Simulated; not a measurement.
# O3Sn2K2, PBE: a self-consistent calculation at fixed positions

Program: an electronic-structure code (development build), plane waves with its own PAW datasets. The cell is a slab in vacuum. It was generated, and needn't be a real material.

## Input

Lengths are in Å, energies in eV and positions fractional. Keys for the starting density, mixing and convergence are left out.

```yaml
crystal:
  lattice:
    - [5.914738, 0.0, 0.0]
    - [2.893662, -5.043239, 0.0]
    - [0.0, 0.0, 17.61862132]
  atoms:
    - { symbol: O, position: [0.162166, 0.719067, 0.54474017] }
    - { symbol: O, position: [0.688834, 0.208235, 0.53935662] }
    - { symbol: O, position: [0.042645, 0.046487, 0.40046099] }
    - { symbol: Sn, position: [0.49248, 0.545769, 0.59953901] }
    - { symbol: Sn, position: [0.872997, 0.915262, 0.47421646] }
    - { symbol: K, position: [0.158643, 0.239292, 0.54246113] }
    - { symbol: K, position: [0.538524, 0.54314, 0.40579968] }
kpoints:
  mp_grid: { grid: [4, 4, 1], shift: [0.5, 0.5, 0.0] }
magnetization:
  spin_polarized: false
scf:
  occupations: { method: fermi_dirac }
hamiltonian:
  pseudopotentials: { kind: paw }
  xc: pbe
basis:
  ecutwfc: 420
efield:
  axis: 3
  dipole_correction: true
  amplitude: 0.228
```

## Result

- Free energy: -16826.2436 eV per cell, -2403.7491 eV per atom (its zero depends on the PAW datasets)
- Energy extrapolated to zero smearing: -16826.2404 eV per cell
- Valence electrons: 64
- k-points at the start of the run: 8
- Spin: not polarised

Electrons near each atom are the smooth valence density's integral over a sphere (radii in Å: O 0.95, Sn 1.40, K 1.40). The spheres may overlap, only waves up to 11 Å⁻¹ are summed, and the values aren't ionic charges.

| Atom | Electrons |
|---|---|
| O 1 | 5.75 |
| O 2 | 5.77 |
| O 3 | 5.54 |
| Sn 4 | 12.45 |
| Sn 5 | 12.85 |
| K 6 | 7.85 |
| K 7 | 7.82 |

Long-wave Fourier components of the smooth valence density, as its integral over the cell times exp(-iG·r), in electrons:

| h k l | d, Å | Re | Im |
|---|---|---|---|
| 0 0 1 | 17.619 | -56.8 | 2.73 |
| 0 0 2 | 8.809 | 38.5 | -4.86 |
| 0 0 3 | 5.873 | -16.8 | 6.25 |
| 1 0 0 | 5.130 | 0.08 | 2.37 |
| 1 1 0 | 5.074 | 27.2 | 4.55 |
| 0 1 0 | 5.043 | -1.37 | 2.33 |
| 1 0 1 | 4.926 | 1.14 | -8.50 |
| 1 0 -1 | 4.926 | -5.08 | 3.46 |
| 1 1 1 | 4.876 | -23.9 | -5.46 |
| 1 1 -1 | 4.876 | -21.6 | -6.40 |
| 0 1 1 | 4.848 | 0.11 | -8.85 |
| 0 1 -1 | 4.848 | -1.24 | 5.30 |
| 1 0 2 | 4.433 | 0.78 | 12.0 |
| 1 0 -2 | 4.433 | 12.3 | -6.18 |

This state isn't known to be the ground state.
